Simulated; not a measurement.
# O5FeTlBa2, a composed functional: a self-consistent calculation at fixed positions

Program: an electronic-structure code (development build), plane waves with its own PAW datasets. The cell is a crystal's, with a point defect. It was generated, and needn't be a real material.

## Input

Lengths are in Å, energies in eV and positions fractional. Keys for the starting density, mixing and convergence are left out.

```yaml
crystal:
  lattice:
    - [3.745727, -0.012243, 0.008373]
    - [-0.012243, 3.776232, 0.014397]
    - [0.020748, 0.035676, 9.304601]
  atoms:
    - { symbol: O, position: [0.493497, 0.516187, 0.009498] }
    - { symbol: Fe, position: [0.000459, 0.010766, 0.503143] }
    - { symbol: O, position: [0.471748, 0.037709, 0.488072] }
    - { symbol: O, position: [0.967037, 0.551239, 0.509245] }
    - { symbol: Tl, position: [0.011349, 0.943984, 0.996138] }
    - { symbol: O, position: [0.986873, 0.995918, 0.324852] }
    - { symbol: O, position: [0.031542, 0.982058, 0.688694] }
    - { symbol: Ba, position: [0.481774, 0.528865, 0.308052] }
    - { symbol: Ba, position: [0.537486, 0.454864, 0.708568] }
kpoints:
  mp_grid: { grid: [5, 5, 2], shift: [0.5, 0.5, 0.5] }
magnetization:
  spin_polarized: false
scf:
  occupations: { method: fermi_dirac }
  lower_state_search: "off"
hamiltonian:
  pseudopotentials: { kind: paw }
  xc: { exchange: { rpbe: 0.12, b88: 0.88 }, correlation: lda }
total_charge: 1
basis:
  ecutwfc: 420
```

## Result

- Free energy: -31060.1520 eV per cell, -3451.1280 eV per atom (its zero depends on the PAW datasets)
- Energy extrapolated to zero smearing: -31060.0014 eV per cell
- Valence electrons: 78
- k-points at the start of the run: 25
- Spin: not polarised

Electrons near each atom are the smooth valence density's integral over a sphere (radii in Å: O 0.95, Fe 1.40, Tl 1.40, Ba 1.40). The spheres may overlap, only waves up to 11 Å⁻¹ are summed, and the values aren't ionic charges.

| Atom | Electrons |
|---|---|
| O 1 | 5.45 |
| Fe 2 | 18.36 |
| O 3 | 5.78 |
| O 4 | 5.78 |
| Tl 5 | 11.10 |
| O 6 | 5.76 |
| O 7 | 5.72 |
| Ba 8 | 7.50 |
| Ba 9 | 7.48 |

Long-wave Fourier components of the smooth valence density, as its integral over the cell times exp(-iG·r), in electrons:

| h k l | d, Å | Re | Im |
|---|---|---|---|
| 0 0 1 | 9.304 | -19.4 | 0.62 |
| 0 0 2 | 4.652 | 22.2 | 1.11 |
| 0 1 0 | 3.776 | 15.9 | 3.17 |
| 1 0 0 | 3.746 | 16.0 | -0.69 |
| 0 1 1 | 3.508 | -9.57 | 3.62 |
| 0 1 -1 | 3.490 | -12.3 | 3.19 |
| 1 0 1 | 3.480 | -10.7 | 0.69 |
| 1 0 -1 | 3.469 | -10.0 | -2.22 |
| 0 0 3 | 3.101 | 6.04 | -1.91 |
| 0 1 2 | 2.943 | 12.2 | 3.75 |
| 1 0 2 | 2.924 | 12.8 | -1.33 |
| 0 1 -2 | 2.921 | 12.8 | 0.84 |
| 1 0 -2 | 2.911 | 12.9 | 0.29 |
| 1 -1 0 | 2.668 | 25.9 | -6.60 |

This state isn't known to be the ground state.
